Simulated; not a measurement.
# B3N6LiCa4, r2SCAN: a self-consistent calculation at fixed positions

Program: an electronic-structure code (development build), plane waves with its own PAW datasets. The cell is a known structure type with other elements put in, then strained and with its atoms displaced. It was generated, and needn't be a real material.

## Input

Lengths are in Å, energies in eV and positions fractional. Keys for the starting density, mixing and convergence are left out.

```yaml
crystal:
  lattice:
    - [-3.654188, 3.849756, 3.489965]
    - [3.645068, -3.798941, 3.430029]
    - [3.377197, 3.521949, -3.439149]
  atoms:
    - { symbol: B, position: [0.989281, 0.497248, 0.511786] }
    - { symbol: B, position: [0.495518, 0.016783, 0.478223] }
    - { symbol: B, position: [0.477952, 0.507526, 0.99538] }
    - { symbol: "N", position: [0.985882, 0.345632, 0.317483] }
    - { symbol: "N", position: [0.328649, 0.028387, 0.323772] }
    - { symbol: "N", position: [0.017474, 0.699642, 0.701675] }
    - { symbol: "N", position: [0.684949, 0.999634, 0.677016] }
    - { symbol: "N", position: [0.330437, 0.328693, 0.00976] }
    - { symbol: "N", position: [0.665214, 0.677602, 0.971343] }
    - { symbol: Li, position: [0.007203, 0.015559, 0.023595] }
    - { symbol: Ca, position: [0.512137, 0.496098, 0.50309] }
    - { symbol: Ca, position: [0.496822, 0.999956, 0.010657] }
    - { symbol: Ca, position: [0.994698, 0.984661, 0.485546] }
    - { symbol: Ca, position: [0.971764, 0.43984, 0.963153] }
kpoints:
  mp_grid: { grid: [4, 4, 4], shift: [0.0, 0.5, 0.5] }
magnetization:
  spin_polarized: false
scf:
  occupations: { method: fermi_dirac }
  lower_state_search: "off"
hamiltonian:
  pseudopotentials: { kind: paw }
  xc: r2scan
basis:
  ecutwfc: 500
```

## Result

- Free energy: -10285.9095 eV per cell, -734.7078 eV per atom (its zero depends on the PAW datasets)
- Energy extrapolated to zero smearing: -10285.9095 eV per cell
- Valence electrons: 82
- k-points at the start of the run: 32
- Spin: not polarised

Electrons near each atom are the smooth valence density's integral over a sphere (radii in Å: B 1.15, N 1.02, Li 1.40, Ca 1.40). The spheres may overlap, only waves up to 11 Å⁻¹ are summed, and the values aren't ionic charges.

| Atom | Electrons |
|---|---|
| B 1 | 5.21 |
| B 2 | 4.37 |
| B 3 | 5.12 |
| N 4 | 5.31 |
| N 5 | 5.29 |
| N 6 | 5.21 |
| N 7 | 4.99 |
| N 8 | 5.34 |
| N 9 | 5.16 |
| Li 10 | 3.02 |
| Ca 11 | 8.58 |
| Ca 12 | 8.52 |
| Ca 13 | 8.45 |
| Ca 14 | 8.61 |

Long-wave Fourier components of the smooth valence density, as the integral over the cell of the density times exp(-iG·r), in electrons:

| h k l | d, Å | Re | Im |
|---|---|---|---|
| 1 -1 0 | 5.280 | 1.49 | -0.19 |
| 1 0 0 | 5.075 | 0.79 | 1.81 |
| 0 1 -1 | 5.005 | 3.14 | 0.44 |
| 1 0 -1 | 4.928 | 1.85 | -2.00 |
| 0 1 0 | 4.919 | 1.60 | -2.77 |
| 0 0 1 | 4.889 | 1.93 | 1.08 |
| 1 -1 1 | 3.677 | -8.48 | 2.35 |
| 1 -1 -1 | 3.503 | -6.87 | 3.68 |
| 1 1 -1 | 3.460 | -7.62 | -3.99 |
| 2 -1 0 | 3.042 | -12.8 | 0.13 |
| 1 -2 1 | 3.009 | -11.8 | -3.73 |
| 2 -1 -1 | 2.959 | -8.45 | 1.17 |
| 1 -2 0 | 2.941 | -8.71 | -5.03 |
| 2 0 -1 | 2.909 | -10.4 | 2.57 |

This state isn't known to be the ground state.
